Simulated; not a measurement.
# MoO5CoSr2, r2SCAN: a self-consistent calculation at fixed positions

Program: an electronic-structure code (development build), plane waves with its own PAW datasets. The cell is a crystal's, with a point defect. It was generated, and needn't be a real material.

## Input

Lengths are in Å, energies in eV and positions fractional. Keys for the starting density, mixing and convergence are left out.

```yaml
crystal:
  lattice:
    - [-0.024825, 4.028814, 4.009261]
    - [3.957022, 0.088419, 3.896017]
    - [3.910418, 3.868966, 0.135023]
  atoms:
    - { symbol: Mo, position: [0.00923, 0.997689, 0.99113] }
    - { symbol: O, position: [0.767764, 0.23345, 0.21883] }
    - { symbol: O, position: [0.259391, 0.726557, 0.261038] }
    - { symbol: O, position: [0.72128, 0.247078, 0.791089] }
    - { symbol: O, position: [0.257213, 0.258228, 0.758801] }
    - { symbol: O, position: [0.714877, 0.787425, 0.236715] }
    - { symbol: Co, position: [0.484476, 0.482837, 0.515472] }
    - { symbol: Sr, position: [0.260405, 0.224031, 0.23327] }
    - { symbol: Sr, position: [0.739654, 0.733908, 0.76441] }
kpoints:
  mp_grid: { grid: [4, 4, 4], shift: [0.0, 0.0, 0.0] }
magnetization:
  spin_polarized: false
scf:
  occupations: { method: fermi_dirac, width: 0.0838 }
  lower_state_search: "off"
hamiltonian:
  pseudopotentials: { kind: paw }
  xc: r2scan
basis:
  ecutwfc: 500
```

## Result

- Free energy: -20057.5886 eV per cell, -2228.6210 eV per atom (its zero depends on the PAW datasets)
- Energy extrapolated to zero smearing: -20057.5196 eV per cell
- Valence electrons: 81
- k-points at the start of the run: 36
- Spin: not polarised

Electrons near each atom are the smooth valence density's integral over a sphere (radii in Å: Mo 1.40, O 0.95, Co 1.39, Sr 1.40). The spheres may overlap, only waves up to 11 Å⁻¹ are summed, and the values aren't ionic charges.

| Atom | Electrons |
|---|---|
| Mo 1 | 13.40 |
| O 2 | 5.79 |
| O 3 | 5.73 |
| O 4 | 5.76 |
| O 5 | 5.80 |
| O 6 | 5.72 |
| Co 7 | 17.43 |
| Sr 8 | 8.10 |
| Sr 9 | 8.05 |

Long-wave Fourier components of the smooth valence density, as its integral over the cell times exp(-iG·r), in electrons:

| h k l | d, Å | Re | Im |
|---|---|---|---|
| 1 0 0 | 4.631 | -7.24 | 3.14 |
| 1 1 1 | 4.593 | -4.84 | -6.74 |
| 0 1 0 | 4.453 | -3.01 | -6.83 |
| 0 0 1 | 4.383 | -0.27 | -3.40 |
| 0 1 1 | 3.946 | 26.9 | -4.64 |
| 1 0 1 | 3.898 | 16.2 | 2.42 |
| 1 1 0 | 3.879 | 16.2 | 2.83 |
| 2 1 1 | 2.842 | 15.0 | 2.97 |
| 1 -1 0 | 2.799 | 22.9 | 1.36 |
| 1 2 1 | 2.775 | 22.6 | 5.79 |
| 1 0 -1 | 2.757 | 22.3 | 4.07 |
| 1 1 2 | 2.748 | 22.9 | 1.41 |
| 0 1 -1 | 2.666 | 14.1 | 2.00 |
| 2 0 1 | 2.405 | -6.16 | 1.74 |

This state isn't known to be the ground state.
